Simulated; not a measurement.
# ErS, a composed functional: a self-consistent calculation at fixed positions

Program: an electronic-structure code (development build), plane waves with its own PAW datasets. The cell is a known structure type with other elements put in, at an estimated volume. It was generated, and needn't be a real material.

## Input

Lengths are in Å, energies in eV and positions fractional. Keys for the starting density, mixing and convergence are left out.

```yaml
crystal:
  lattice:
    - [0.0, 2.702683, 2.702683]
    - [2.702683, 0.0, 2.702683]
    - [2.702683, 2.702683, 0.0]
  atoms:
    - { symbol: Er, position: [0.0, 0.0, 0.0], spin: 3.0 }
    - { symbol: S, position: [0.5, 0.5, 0.5] }
kpoints:
  mp_grid: { grid: [6, 6, 6], shift: [0, 0, 0] }
magnetization:
  spin_polarized: true
scf:
  occupations: { method: fermi_dirac, width: 0.0561 }
hamiltonian:
  pseudopotentials: { kind: paw }
  xc: { exchange: pbe, correlation: pbe, exx: { coeff: 0.183 } }
basis:
  ecutwfc: 420
```

## Result

- Free energy: -12992.2930 eV per cell, -6496.1465 eV per atom (its zero depends on the PAW datasets)
- Energy extrapolated to zero smearing: -12992.2918 eV per cell
- Valence electrons: 28
- k-points at the start of the run: 16
- Spin: collinear
- Total spin moment of the cell: about 2.9 μB

Electrons near each atom are the smooth valence density's integral over a sphere (radii in Å: Er 1.40, S 1.32). The spheres may overlap, only waves up to 11 Å⁻¹ are summed, and the values aren't ionic charges. The spin moments are the program's own, from other spheres that don't overlap.

| Atom | Electrons | Spin moment, μB |
|---|---|---|
| Er 1 | 19.96 | 2.92 |
| S 2 | 5.59 | -0.01 |

Long-wave Fourier components of the smooth valence density, as its integral over the cell times exp(-iG·r), in electrons:

| h k l | d, Å | Re | Im |
|---|---|---|---|
| 0 0 1 | 3.121 | 11.9 | 0.00 |
| 0 1 0 | 3.121 | 11.9 | 0.00 |
| 1 0 0 | 3.121 | 11.9 | 0.00 |
| 1 1 1 | 3.121 | 11.9 | 0.00 |
| 0 1 1 | 2.703 | 15.5 | 0.00 |
| 1 0 1 | 2.703 | 15.5 | 0.00 |
| 1 1 0 | 2.703 | 15.5 | 0.00 |
| 0 1 -1 | 1.911 | 10.2 | 0.00 |
| 1 0 -1 | 1.911 | 10.2 | 0.00 |
| 1 1 2 | 1.911 | 10.2 | 0.00 |
| 1 2 1 | 1.911 | 10.2 | 0.00 |
| 1 -1 0 | 1.911 | 10.2 | 0.00 |
| 2 1 1 | 1.911 | 10.2 | 0.00 |
| 1 2 2 | 1.630 | 7.53 | 0.00 |

This state isn't known to be the ground state. An open f shell has many self-consistent states, and a run often ends in a higher one.
